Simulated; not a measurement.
# F8Au2Na2, PBE: a self-consistent calculation at fixed positions

Program: an electronic-structure code (development build), plane waves with its own PAW datasets. The cell is a crystal's, with a point defect. It was generated, and needn't be a real material.

## Input

Lengths are in Å, energies in eV and positions fractional. Keys for the starting density, mixing and convergence are left out.

```yaml
crystal:
  lattice:
    - [-0.009304, 5.73487, 0.032264]
    - [5.580513, -0.009304, -0.107863]
    - [2.885913, 2.832778, -5.353048]
  atoms:
    - { symbol: F, position: [0.830502, 0.326409, 0.712134] }
    - { symbol: F, position: [0.312416, 0.452771, 0.731122] }
    - { symbol: F, position: [0.442771, 0.942815, 0.737541] }
    - { symbol: Au, position: [0.969272, 0.813209, 0.725808] }
    - { symbol: F, position: [0.684663, 0.535204, 0.262003] }
    - { symbol: F, position: [0.184791, 0.676567, 0.273531] }
    - { symbol: F, position: [0.039855, 0.191908, 0.262628] }
    - { symbol: F, position: [0.542226, 0.033482, 0.265789] }
    - { symbol: Na, position: [0.259266, 0.245012, 0.494177] }
    - { symbol: Na, position: [0.765784, 0.754781, 0.500182] }
    - { symbol: Au, position: [0.510056, 0.997075, 0.003723] }
    - { symbol: F, position: [0.992758, 0.48691, 0.009775] }
kpoints:
  mp_grid: { grid: [4, 4, 4], shift: [0.5, 0.5, 0.0] }
magnetization:
  spin_polarized: false
scf:
  occupations: { method: fermi_dirac }
  lower_state_search: "off"
hamiltonian:
  pseudopotentials: { kind: paw }
  xc: pbe
basis:
  ecutwfc: 420
```

## Result

- Free energy: -35728.3149 eV per cell, -2977.3596 eV per atom (its zero depends on the PAW datasets)
- Energy extrapolated to zero smearing: -35728.2086 eV per cell
- Valence electrons: 112
- k-points at the start of the run: 32
- Spin: not polarised

Electrons near each atom are the smooth valence density's integral over a sphere (radii in Å: F 0.96, Au 1.40, Na 1.40). The spheres may overlap, only waves up to 11 Å⁻¹ are summed, and the values aren't ionic charges.

| Atom | Electrons |
|---|---|
| F 1 | 6.62 |
| F 2 | 6.51 |
| F 3 | 6.61 |
| Au 4 | 17.65 |
| F 5 | 6.51 |
| F 6 | 6.61 |
| F 7 | 6.54 |
| F 8 | 6.66 |
| Na 9 | 8.53 |
| Na 10 | 8.49 |
| Au 11 | 17.75 |
| F 12 | 6.48 |

Long-wave Fourier components of the smooth valence density, as the integral over the cell of the density times exp(-iG·r), in electrons:

| h k l | d, Å | Re | Im |
|---|---|---|---|
| 0 0 1 | 5.312 | -1.45 | 8.04 |
| 1 0 0 | 5.070 | 1.21 | 1.74 |
| 1 0 1 | 5.023 | -12.1 | 10.4 |
| 0 1 1 | 5.018 | -0.81 | 2.20 |
| 0 1 0 | 4.862 | 11.7 | 8.48 |
| 1 -1 0 | 4.004 | -10.6 | -5.91 |
| 1 1 1 | 3.992 | -21.9 | 0.08 |
| 1 -1 -1 | 3.253 | -36.6 | -1.04 |
| 1 1 2 | 3.222 | -30.7 | -4.43 |
| 1 1 0 | 3.162 | -28.7 | 5.89 |
| 1 -1 1 | 3.145 | -23.4 | 7.36 |
| 0 1 2 | 3.043 | 5.99 | -6.11 |
| 1 0 -1 | 3.028 | -8.30 | -6.15 |
| 1 0 2 | 2.998 | -9.65 | -2.22 |

This state isn't known to be the ground state.
